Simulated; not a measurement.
# Zn16Se15, PBE: a self-consistent calculation at fixed positions

Program: an electronic-structure code (development build), plane waves with its own PAW datasets. The cell is a crystal's, with a point defect. It was generated, and needn't be a real material.

## Input

Lengths are in Å, energies in eV and positions fractional. Keys for the starting density, mixing and convergence are left out.

```yaml
crystal:
  lattice:
    - [-5.73879188, 5.73879188, 5.73879188]
    - [5.73879188, -5.73879188, 5.73879188]
    - [5.73879188, 5.73879188, -5.73879188]
  atoms:
    - { symbol: Zn, position: [0.0, 0.0, 0.998803656], spin: 0.25 }
    - { symbol: Zn, position: [0.0, 0.248803656, 0.75], spin: 0.25 }
    - { symbol: Zn, position: [0.0, 0.5, 0.5] }
    - { symbol: Zn, position: [0.0, 0.75, 0.25] }
    - { symbol: Zn, position: [0.248803656, 0.0, 0.75], spin: 0.25 }
    - { symbol: Zn, position: [0.25, 0.25, 0.5] }
    - { symbol: Zn, position: [0.25, 0.5, 0.25] }
    - { symbol: Zn, position: [0.25, 0.75, 0.0] }
    - { symbol: Zn, position: [0.5, 0.0, 0.5] }
    - { symbol: Zn, position: [0.5, 0.25, 0.25] }
    - { symbol: Zn, position: [0.5, 0.5, 0.0] }
    - { symbol: Zn, position: [0.5, 0.75, 0.75] }
    - { symbol: Zn, position: [0.75, 0.0, 0.25] }
    - { symbol: Zn, position: [0.75, 0.25, 0.0] }
    - { symbol: Zn, position: [0.75, 0.5, 0.75] }
    - { symbol: Zn, position: [0.751196344, 0.751196344, 0.501196344], spin: 0.25 }
    - { symbol: Se, position: [0.25, 0.25, 0.25] }
    - { symbol: Se, position: [0.25, 0.5, 0.0] }
    - { symbol: Se, position: [0.25, 0.75, 0.75] }
    - { symbol: Se, position: [0.25, 0.0, 0.5] }
    - { symbol: Se, position: [0.5, 0.25, 0.0] }
    - { symbol: Se, position: [0.5, 0.5, 0.75] }
    - { symbol: Se, position: [0.5, 0.75, 0.5] }
    - { symbol: Se, position: [0.5, 0.0, 0.25] }
    - { symbol: Se, position: [0.75, 0.25, 0.75] }
    - { symbol: Se, position: [0.75, 0.5, 0.5] }
    - { symbol: Se, position: [0.75, 0.75, 0.25] }
    - { symbol: Se, position: [0.75, 0.0, 0.0] }
    - { symbol: Se, position: [0.0, 0.25, 0.5] }
    - { symbol: Se, position: [0.0, 0.5, 0.25] }
    - { symbol: Se, position: [0.0, 0.75, 0.0] }
kpoints:
  mp_grid: { grid: [3, 3, 3], shift: [0.5, 0.5, 0.5] }
magnetization:
  spin_polarized: true
scf:
  occupations: { method: fermi_dirac, width: 0.0698 }
hamiltonian:
  pseudopotentials: { kind: paw }
  xc: pbe
basis:
  ecutwfc: 420
total_charge: 1
```

## Result

- Free energy: -135166.4279 eV per cell, -4360.2074 eV per atom (its zero depends on the PAW datasets)
- Energy extrapolated to zero smearing: -135166.4047 eV per cell
- Valence electrons: 431
- k-points at the start of the run: 4
- Spin: collinear

Electrons near each atom are the smooth valence density's integral over a sphere (radii in Å: Zn 1.40, Se 1.40). The spheres may overlap, only waves up to 11 Å⁻¹ are summed, and the values aren't ionic charges. The spin moments are the program's own, from other spheres that don't overlap.

| Atom | Electrons | Spin moment, μB |
|---|---|---|
| Zn 1 | 11.07 | 0.02 |
| Zn 2 | 11.07 | 0.02 |
| Zn 3 | 11.24 | 0.00 |
| Zn 4 | 11.24 | 0.00 |
| Zn 5 | 11.07 | 0.02 |
| Zn 6 | 11.24 | 0.00 |
| Zn 7 | 11.24 | 0.00 |
| Zn 8 | 11.24 | 0.00 |
| Zn 9 | 11.24 | 0.00 |
| Zn 10 | 11.24 | 0.00 |
| Zn 11 | 11.24 | 0.00 |
| Zn 12 | 11.24 | 0.00 |
| Zn 13 | 11.24 | 0.00 |
| Zn 14 | 11.24 | 0.00 |
| Zn 15 | 11.24 | 0.00 |
| Zn 16 | 11.07 | 0.02 |
| Se 17 | 15.07 | 0.01 |
| Se 18 | 15.07 | 0.01 |
| Se 19 | 15.07 | 0.01 |
| Se 20 | 15.07 | 0.01 |
| Se 21 | 15.07 | 0.01 |
| Se 22 | 15.08 | 0.01 |
| Se 23 | 15.07 | 0.01 |
| Se 24 | 15.08 | 0.01 |
| Se 25 | 15.07 | 0.01 |
| Se 26 | 15.07 | 0.01 |
| Se 27 | 15.07 | 0.01 |
| Se 28 | 15.07 | 0.01 |
| Se 29 | 15.07 | 0.01 |
| Se 30 | 15.08 | 0.01 |
| Se 31 | 15.07 | 0.01 |

Long-wave Fourier components of the smooth valence density, as its integral over the cell times exp(-iG·r), in electrons:

| h k l | d, Å | Re | Im |
|---|---|---|---|
| 0 0 1 | 8.116 | 0.00 | -15.0 |
| 0 1 0 | 8.116 | -15.0 | 0.00 |
| 0 1 -1 | 8.116 | 0.00 | 15.0 |
| 1 0 0 | 8.116 | -15.0 | 0.00 |
| 1 0 -1 | 8.116 | 0.00 | 15.0 |
| 1 -1 0 | 8.116 | -15.0 | 0.00 |
| 1 1 -1 | 5.739 | 0.00 | 14.0 |
| 1 -1 1 | 5.739 | 0.00 | -14.0 |
| 1 -1 -1 | 5.739 | 0.00 | 14.0 |
| 0 1 1 | 4.686 | -0.20 | -13.4 |
| 0 1 -2 | 4.686 | 13.4 | -0.20 |
| 1 0 1 | 4.686 | -0.20 | -13.4 |
| 1 0 -2 | 4.686 | 13.4 | -0.20 |
| 1 -2 0 | 4.686 | -13.4 | 0.20 |

This state isn't known to be the ground state.
